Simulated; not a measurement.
# F7Br2Ga, a composed functional: a self-consistent calculation at fixed positions

Program: an electronic-structure code (development build), plane waves with its own PAW datasets. The cell is a crystal's, with a point defect. It was generated, and needn't be a real material.

## Input

Lengths are in Å, energies in eV and positions fractional. Keys for the starting density, mixing and convergence are left out.

```yaml
crystal:
  lattice:
    - [2.937524, 5.329627, -0.231181]
    - [-2.689027, 5.186157, -0.133187]
    - [-0.079757, -0.171216, 4.866362]
  atoms:
    - { symbol: F, position: [0.98526, 0.020631, 0.496987] }
    - { symbol: Br, position: [0.307676, 0.322156, 0.271787] }
    - { symbol: Br, position: [0.672738, 0.638292, 0.716427] }
    - { symbol: F, position: [0.119079, 0.133699, 0.754618] }
    - { symbol: F, position: [0.702294, 0.159791, 0.778776] }
    - { symbol: F, position: [0.167857, 0.71756, 0.80278] }
    - { symbol: F, position: [0.281564, 0.849322, 0.226095] }
    - { symbol: F, position: [0.854768, 0.857013, 0.23834] }
    - { symbol: F, position: [0.841882, 0.277948, 0.232877] }
    - { symbol: Ga, position: [0.974614, 0.013325, 0.989861] }
kpoints:
  mp_grid: { grid: [4, 4, 4], shift: [0.0, 0.0, 0.0] }
magnetization:
  spin_polarized: false
scf:
  occupations: { method: fermi_dirac }
  lower_state_search: "off"
hamiltonian:
  pseudopotentials: { kind: paw }
  xc: { exchange: { pbe: 0.87, rpbe: 0.13 }, correlation: lda }
total_charge: 1
basis:
  ecutwfc: 420
```

## Result

- Free energy: -15176.4506 eV per cell, -1517.6451 eV per atom (its zero depends on the PAW datasets)
- Energy extrapolated to zero smearing: -15176.1658 eV per cell
- Valence electrons: 75
- k-points at the start of the run: 36
- Spin: not polarised

Electrons near each atom are the smooth valence density's integral over a sphere (radii in Å: F 0.96, Br 1.40, Ga 1.40). The spheres may overlap, only waves up to 11 Å⁻¹ are summed, and the values aren't ionic charges.

| Atom | Electrons |
|---|---|
| F 1 | 6.42 |
| Br 2 | 5.39 |
| Br 3 | 5.40 |
| F 4 | 6.58 |
| F 5 | 6.75 |
| F 6 | 6.69 |
| F 7 | 6.60 |
| F 8 | 6.55 |
| F 9 | 6.67 |
| Ga 10 | 14.86 |

Long-wave Fourier components of the smooth valence density, as its integral over the cell times exp(-iG·r), in electrons:

| h k l | d, Å | Re | Im |
|---|---|---|---|
| 1 1 0 | 5.244 | 28.5 | -0.45 |
| 1 0 0 | 5.054 | 25.0 | 2.40 |
| 0 1 0 | 4.858 | 24.6 | -2.27 |
| 0 0 1 | 4.856 | 8.46 | 0.21 |
| 1 1 -1 | 3.691 | 6.96 | -0.15 |
| 1 0 -1 | 3.614 | 4.87 | 0.21 |
| 1 1 1 | 3.447 | 7.94 | 4.99 |
| 0 1 -1 | 3.442 | 3.67 | 1.33 |
| 0 1 1 | 3.426 | 7.42 | 0.77 |
| 1 0 1 | 3.399 | 6.46 | -0.08 |
| 2 1 0 | 3.034 | 11.2 | 0.83 |
| 1 2 0 | 2.907 | 12.1 | -0.61 |
| 1 -1 0 | 2.810 | 8.72 | 3.09 |
| 2 1 -1 | 2.666 | -1.43 | 0.11 |

This state isn't known to be the ground state.
